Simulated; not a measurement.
# Mg8Eu4, PBE: a self-consistent calculation at fixed positions

Program: an electronic-structure code (development build), plane waves with its own PAW datasets. The cell matches entry 1536926 of the Crystallography Open Database, at 1.012 times its volume per atom.

## Input

Lengths are in Å, energies in eV and positions fractional. Keys for the starting density, mixing and convergence are left out.

```yaml
crystal:
  lattice:
    - [6.4137977, 0.0, 0.0]
    - [-3.20689885, 5.55451127, 0.0]
    - [0.0, 0.0, 10.36447297]
  symmetry: { detect: false, time_reversal: true }
  atoms:
    - { symbol: Mg, position: [0.8326, 0.6652, 0.25] }
    - { symbol: Mg, position: [0.1674, 0.8326, 0.75] }
    - { symbol: Mg, position: [0.3348, 0.1674, 0.25] }
    - { symbol: Mg, position: [0.1674, 0.3348, 0.75] }
    - { symbol: Mg, position: [0.8326, 0.1674, 0.25] }
    - { symbol: Mg, position: [0.6652, 0.8326, 0.75] }
    - { symbol: Eu, position: [0.3333, 0.6667, 0.06016], spin: 7.0 }
    - { symbol: Eu, position: [0.6666, 0.3333, 0.56016], spin: 7.0 }
    - { symbol: Eu, position: [0.3333, 0.6667, 0.43984], spin: 7.0 }
    - { symbol: Eu, position: [0.6667, 0.3334, 0.93984], spin: 7.0 }
    - { symbol: Mg, position: [0.0, 0.0, 0.0] }
    - { symbol: Mg, position: [0.0, 0.0, 0.5] }
kpoints:
  mp_grid: { grid: [3, 3, 2], shift: [0.0, 0.0, 0.0] }
magnetization:
  spin_polarized: true
scf:
  occupations: { method: fermi_dirac }
  lower_state_search: standard
hamiltonian:
  pseudopotentials: { kind: paw }
  xc: pbe
basis:
  ecutwfc: 420
```

## Result

- Free energy: -50458.0716 eV per cell, -4204.8393 eV per atom (its zero depends on the PAW datasets)
- Energy extrapolated to zero smearing: -50457.8328 eV per cell
- Valence electrons: 148
- k-points at the start of the run: 10
- Spin: collinear
- Total spin moment of the cell: about 29.6 μB

Electrons near each atom are the smooth valence density's integral over a sphere (radii in Å: Mg 1.40, Eu 1.40). The spheres may overlap, only waves up to 11 Å⁻¹ are summed, and the values aren't ionic charges. The spin moments are the program's own, from other spheres that don't overlap.

| Atom | Electrons | Spin moment, μB |
|---|---|---|
| Mg 1 | 8.85 | 0.02 |
| Mg 2 | 8.85 | 0.02 |
| Mg 3 | 8.85 | 0.02 |
| Mg 4 | 8.85 | 0.02 |
| Mg 5 | 8.85 | 0.02 |
| Mg 6 | 8.85 | 0.02 |
| Eu 7 | 14.75 | 7.00 |
| Eu 8 | 14.75 | 7.00 |
| Eu 9 | 14.75 | 7.00 |
| Eu 10 | 14.75 | 7.00 |
| Mg 11 | 8.84 | 0.03 |
| Mg 12 | 8.84 | 0.03 |

Long-wave Fourier components of the smooth valence density, as its integral over the cell times exp(-iG·r), in electrons:

| h k l | d, Å | Re | Im |
|---|---|---|---|
| 1 0 0 | 5.554 | -1.77 | 0.00 |
| 1 -1 0 | 5.554 | -1.78 | -0.01 |
| 0 1 0 | 5.554 | -1.77 | 0.00 |
| 0 0 2 | 5.182 | 4.92 | 0.00 |
| 1 0 1 | 4.896 | -2.01 | 0.00 |
| 1 0 -1 | 4.896 | 2.02 | 0.01 |
| 1 -1 1 | 4.896 | 2.02 | 0.01 |
| 1 -1 -1 | 4.896 | -2.02 | -0.01 |
| 0 1 1 | 4.896 | 2.01 | 0.00 |
| 0 1 -1 | 4.896 | -2.02 | 0.01 |
| 1 0 2 | 3.789 | -8.68 | 0.00 |
| 1 0 -2 | 3.789 | -8.67 | -0.01 |
| 1 -1 2 | 3.789 | -8.68 | -0.01 |
| 1 -1 -2 | 3.789 | -8.68 | -0.01 |

This state isn't known to be the ground state.
